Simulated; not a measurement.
# Ti2Ge2Nd2, PBE: a self-consistent calculation at fixed positions

Program: an electronic-structure code (development build), plane waves with its own PAW datasets. The cell matches entry 1526896 of the Crystallography Open Database, at 1.012 times its volume per atom.

## Input

Lengths are in Å, energies in eV and positions fractional. Keys for the starting density, mixing and convergence are left out.

```yaml
crystal:
  lattice:
    - [4.12675767, 0.0, 0.0]
    - [0.0, 4.12675767, 0.0]
    - [0.0, 0.0, 7.86794965]
  atoms:
    - { symbol: Ti, position: [0.75, 0.25, 0.0] }
    - { symbol: Ti, position: [0.25, 0.75, 0.0] }
    - { symbol: Ge, position: [0.25, 0.25, 0.225] }
    - { symbol: Ge, position: [0.75, 0.75, 0.775] }
    - { symbol: Nd, position: [0.25, 0.25, 0.652] }
    - { symbol: Nd, position: [0.75, 0.75, 0.348] }
kpoints:
  mp_grid: { grid: [4, 4, 3], shift: [0.0, 0.0, 0.0] }
magnetization:
  spin_polarized: true
scf:
  occupations: { method: fermi_dirac }
hamiltonian:
  pseudopotentials: { kind: paw }
  xc: pbe
basis:
  ecutwfc: 420
```

## Result

- Free energy: -28254.9624 eV per cell, -4709.1604 eV per atom (its zero depends on the PAW datasets)
- Energy extrapolated to zero smearing: -28254.7653 eV per cell
- Valence electrons: 80
- k-points at the start of the run: 26 (the crystal's symmetry wasn't imposed)
- Spin: collinear
- Total spin moment of the cell: about 7.7 μB

Electrons near each atom are the smooth valence density's integral over a sphere (radii in Å: Ti 1.40, Ge 1.40, Nd 1.40). The spheres may overlap, only waves up to 11 Å⁻¹ are summed, and the values aren't ionic charges. The spin moments are the program's own, from other spheres that don't overlap.

| Atom | Electrons | Spin moment, μB |
|---|---|---|
| Ti 1 | 10.90 | 0.02 |
| Ti 2 | 10.90 | 0.02 |
| Ge 3 | 13.13 | -0.04 |
| Ge 4 | 13.13 | -0.04 |
| Nd 5 | 11.60 | 3.37 |
| Nd 6 | 11.60 | 3.37 |

Long-wave Fourier components of the smooth valence density, as its integral over the cell times exp(-iG·r), in electrons:

| h k l | d, Å | Re | Im |
|---|---|---|---|
| 0 0 1 | 7.868 | 12.0 | 0.00 |
| 0 0 2 | 3.934 | -9.58 | 0.00 |
| 0 1 1 | 3.655 | -7.97 | 0.00 |
| 0 1 -1 | 3.655 | 7.98 | 0.00 |
| 1 0 1 | 3.655 | -7.97 | 0.00 |
| 1 0 -1 | 3.655 | 7.98 | 0.00 |
| 1 1 0 | 2.918 | -17.7 | 0.00 |
| 1 -1 0 | 2.918 | 17.7 | 0.00 |
| 0 1 2 | 2.848 | -17.3 | 0.00 |
| 0 1 -2 | 2.848 | 17.3 | 0.00 |
| 1 0 2 | 2.848 | -17.3 | 0.00 |
| 1 0 -2 | 2.848 | 17.3 | 0.00 |
| 1 1 1 | 2.736 | 17.3 | 0.00 |
| 1 1 -1 | 2.736 | 17.3 | 0.00 |

This state isn't known to be the ground state. An open f shell has many self-consistent states, and a run often ends in a higher one.
